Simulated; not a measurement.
# Ge2Rb2La, r2SCAN: a self-consistent calculation at fixed positions

Program: an electronic-structure code (development build), plane waves with its own PAW datasets. The cell is a known structure type with other elements put in, at an estimated volume. It was generated, and needn't be a real material.

## Input

Lengths are in Å, energies in eV and positions fractional. Keys for the starting density, mixing and convergence are left out.

```yaml
crystal:
  lattice:
    - [2.563793, 4.440619, 0.0]
    - [-2.563793, 4.440619, 0.0]
    - [0.0, 0.0, 8.368575]
  atoms:
    - { symbol: Ge, position: [0.3333, 0.3334, 0.27192] }
    - { symbol: Ge, position: [0.6667, 0.6666, 0.72808] }
    - { symbol: Rb, position: [0.3333, 0.3334, 0.6387] }
    - { symbol: Rb, position: [0.6667, 0.6666, 0.3613] }
    - { symbol: La, position: [0.0, 0.0, 0.0] }
kpoints:
  mp_grid: { grid: [4, 4, 2], shift: [0.0, 0.0, 0.5] }
magnetization:
  spin_polarized: false
scf:
  occupations: { method: fermi_dirac }
  lower_state_search: "off"
hamiltonian:
  pseudopotentials: { kind: paw }
  xc: r2scan
basis:
  ecutwfc: 500
```

## Result

- Free energy: -21423.6126 eV per cell, -4284.7225 eV per atom (its zero depends on the PAW datasets)
- Energy extrapolated to zero smearing: -21423.4770 eV per cell
- Valence electrons: 57
- k-points at the start of the run: 10
- Spin: not polarised

Electrons near each atom are the smooth valence density's integral over a sphere (radii in Å: Ge 1.40, Rb 1.40, La 1.40). The spheres may overlap, only waves up to 11 Å⁻¹ are summed, and the values aren't ionic charges.

| Atom | Electrons |
|---|---|
| Ge 1 | 12.72 |
| Ge 2 | 12.72 |
| Rb 3 | 7.58 |
| Rb 4 | 7.58 |
| La 5 | 8.01 |

Long-wave Fourier components of the smooth valence density, as its integral over the cell times exp(-iG·r), in electrons:

| h k l | d, Å | Re | Im |
|---|---|---|---|
| 0 0 1 | 8.369 | -4.51 | 0.00 |
| 0 1 0 | 4.441 | -11.3 | 0.00 |
| 1 0 0 | 4.441 | -11.3 | 0.00 |
| 1 1 0 | 4.441 | -11.3 | 0.00 |
| 0 0 2 | 4.184 | -17.9 | 0.00 |
| 0 1 1 | 3.923 | -1.14 | 0.00 |
| 0 1 -1 | 3.923 | 22.5 | 0.00 |
| 1 0 1 | 3.923 | -1.15 | 0.00 |
| 1 0 -1 | 3.923 | 22.5 | 0.00 |
| 1 1 1 | 3.923 | 22.5 | 0.00 |
| 1 1 -1 | 3.923 | -1.15 | 0.00 |
| 0 1 2 | 3.045 | 11.4 | 0.00 |
| 0 1 -2 | 3.045 | 16.7 | 0.00 |
| 1 0 2 | 3.045 | 11.4 | 0.00 |

This state isn't known to be the ground state.
